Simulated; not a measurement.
# Cd3LiPr, PBE +U: a self-consistent calculation at fixed positions

Program: an electronic-structure code (development build), plane waves with its own PAW datasets. The cell is a known structure type with other elements put in, then strained and with its atoms displaced. It was generated, and needn't be a real material.

## Input

Lengths are in Å, energies in eV and positions fractional. Keys for the starting density, mixing and convergence are left out.

```yaml
crystal:
  lattice:
    - [4.658533, -0.182484, 0.046614]
    - [-0.182484, 4.730713, -0.033962]
    - [0.046614, -0.033962, 4.55086]
  atoms:
    - { symbol: Cd, position: [0.517423, 0.971943, 0.001607] }
    - { symbol: Cd, position: [0.992721, 0.492615, 0.990085] }
    - { symbol: Cd, position: [0.035708, 0.995367, 0.521081] }
    - { symbol: Li, position: [0.988767, 0.023263, 0.985221] }
    - { symbol: Pr, position: [0.5115, 0.486187, 0.475493] }
kpoints:
  mp_grid: { grid: [4, 4, 4], shift: [0.0, 0.5, 0.5] }
magnetization:
  spin_polarized: true
scf:
  occupations: { method: cold, width: 0.0242 }
hamiltonian:
  pseudopotentials: { kind: paw }
  xc: pbe
  hubbard:
    projectors: all-electron-ortho-atomic
    sites: [{ species: Pr, l: f, u_eff: 6.03 }]
basis:
  ecutwfc: 420
```

## Result

- Free energy: -31901.7485 eV per cell, -6380.3497 eV per atom (its zero depends on the PAW datasets)
- Energy extrapolated to zero smearing: -31901.7485 eV per cell
- Valence electrons: 76
- k-points at the start of the run: 32
- Spin: collinear
- Total spin moment of the cell: about 2.4 μB

Electrons near each atom are the smooth valence density's integral over a sphere (radii in Å: Cd 1.40, Li 1.40, Pr 1.40). The spheres may overlap, only waves up to 11 Å⁻¹ are summed, and the values aren't ionic charges. The spin moments are the program's own, from other spheres that don't overlap.

| Atom | Electrons | Spin moment, μB |
|---|---|---|
| Cd 1 | 18.89 | 0.00 |
| Cd 2 | 18.89 | 0.01 |
| Cd 3 | 18.90 | 0.00 |
| Li 4 | 4.09 | 0.00 |
| Pr 5 | 10.39 | 2.07 |

Eigenvalues of the Hubbard occupation matrices (spin up; spin down):

- Pr 5 4f: 0.00 0.00 0.00 0.00 0.00 1.00 1.00; 0.00 0.00 0.00 0.00 0.00 0.00 0.00

Long-wave Fourier components of the smooth valence density, as its integral over the cell times exp(-iG·r), in electrons:

| h k l | d, Å | Re | Im |
|---|---|---|---|
| 0 1 0 | 4.720 | 10.1 | 1.51 |
| 1 0 0 | 4.647 | 9.98 | -0.31 |
| 0 0 1 | 4.550 | 10.5 | 1.95 |
| 1 -1 0 | 3.447 | -5.99 | -0.11 |
| 0 1 -1 | 3.298 | -6.17 | -0.34 |
| 1 0 1 | 3.283 | -5.16 | 9.08 |
| 0 1 1 | 3.254 | -6.27 | 3.63 |
| 1 0 -1 | 3.220 | -6.08 | 1.06 |
| 1 1 0 | 3.190 | -6.26 | -5.01 |
| 1 -1 1 | 2.780 | -39.8 | 8.33 |
| 1 -1 -1 | 2.716 | -39.6 | 7.34 |
| 1 1 1 | 2.617 | -38.1 | 0.67 |
| 1 1 -1 | 2.607 | -38.8 | -0.23 |
| 0 2 0 | 2.360 | 37.5 | 5.65 |

This state isn't known to be the ground state. An open f shell has many self-consistent states, and a run often ends in a higher one.
